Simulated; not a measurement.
# Ga2Sb, HSE06: a self-consistent calculation at fixed positions

Program: an electronic-structure code (development build), plane waves with its own PAW datasets. The cell is a known structure type with other elements put in, at an estimated volume. It was generated, and needn't be a real material.

## Input

Lengths are in Å, energies in eV and positions fractional. Keys for the starting density, mixing and convergence are left out.

```yaml
crystal:
  lattice:
    - [3.931629, 0.0, 0.0]
    - [-1.965814, 3.404891, 0.0]
    - [0.0, 0.0, 4.491403]
  atoms:
    - { symbol: Ga, position: [0.3333, 0.6667, 0.5] }
    - { symbol: Ga, position: [0.6666, 0.3333, 0.5] }
    - { symbol: Sb, position: [0.0, 0.0, 0.0] }
kpoints:
  mp_grid: { grid: [3, 3, 2], shift: [0, 0, 0] }
magnetization:
  spin_polarized: false
scf:
  occupations: { method: fermi_dirac }
hamiltonian:
  pseudopotentials: { kind: paw }
  xc: hse06
basis:
  ecutwfc: 420
```

## Result

The hybrid ran on the mesh above. Its free energy and density were then corrected to a 5×5×4 mesh, by adding the change that a PBE run showed between the two meshes.

- Free energy: -14054.2595 eV per cell, -4684.7532 eV per atom (its zero depends on the PAW datasets)
- Valence electrons: 41
- k-points at the start of the run: 8
- Spin: not polarised

Electrons near each atom are the smooth valence density's integral over a sphere (radii in Å: Ga 1.40, Sb 1.40). The spheres may overlap, only waves up to 11 Å⁻¹ are summed, and the values aren't ionic charges.

| Atom | Electrons |
|---|---|
| Ga 1 | 12.37 |
| Ga 2 | 12.37 |
| Sb 3 | 12.95 |

Long-wave Fourier components of the smooth valence density, as its integral over the cell times exp(-iG·r), in electrons:

| h k l | d, Å | Re | Im |
|---|---|---|---|
| 0 0 1 | 4.491 | -10.1 | 0.00 |
| 0 1 0 | 3.405 | 0.03 | 0.00 |
| 1 0 0 | 3.405 | 0.03 | 0.00 |
| 1 -1 0 | 3.405 | 0.03 | 0.00 |
| 0 1 1 | 2.713 | 16.6 | 0.00 |
| 0 1 -1 | 2.713 | 16.6 | 0.00 |
| 1 0 1 | 2.713 | 16.6 | 0.00 |
| 1 0 -1 | 2.713 | 16.6 | 0.00 |
| 1 -1 1 | 2.713 | 16.6 | 0.00 |
| 1 -1 -1 | 2.713 | 16.6 | 0.00 |
| 0 0 2 | 2.246 | 22.0 | 0.00 |
| 1 1 0 | 1.966 | 19.2 | 0.00 |
| 1 -2 0 | 1.966 | 19.2 | 0.00 |
| 2 -1 0 | 1.966 | 19.2 | 0.01 |

This state isn't known to be the ground state.
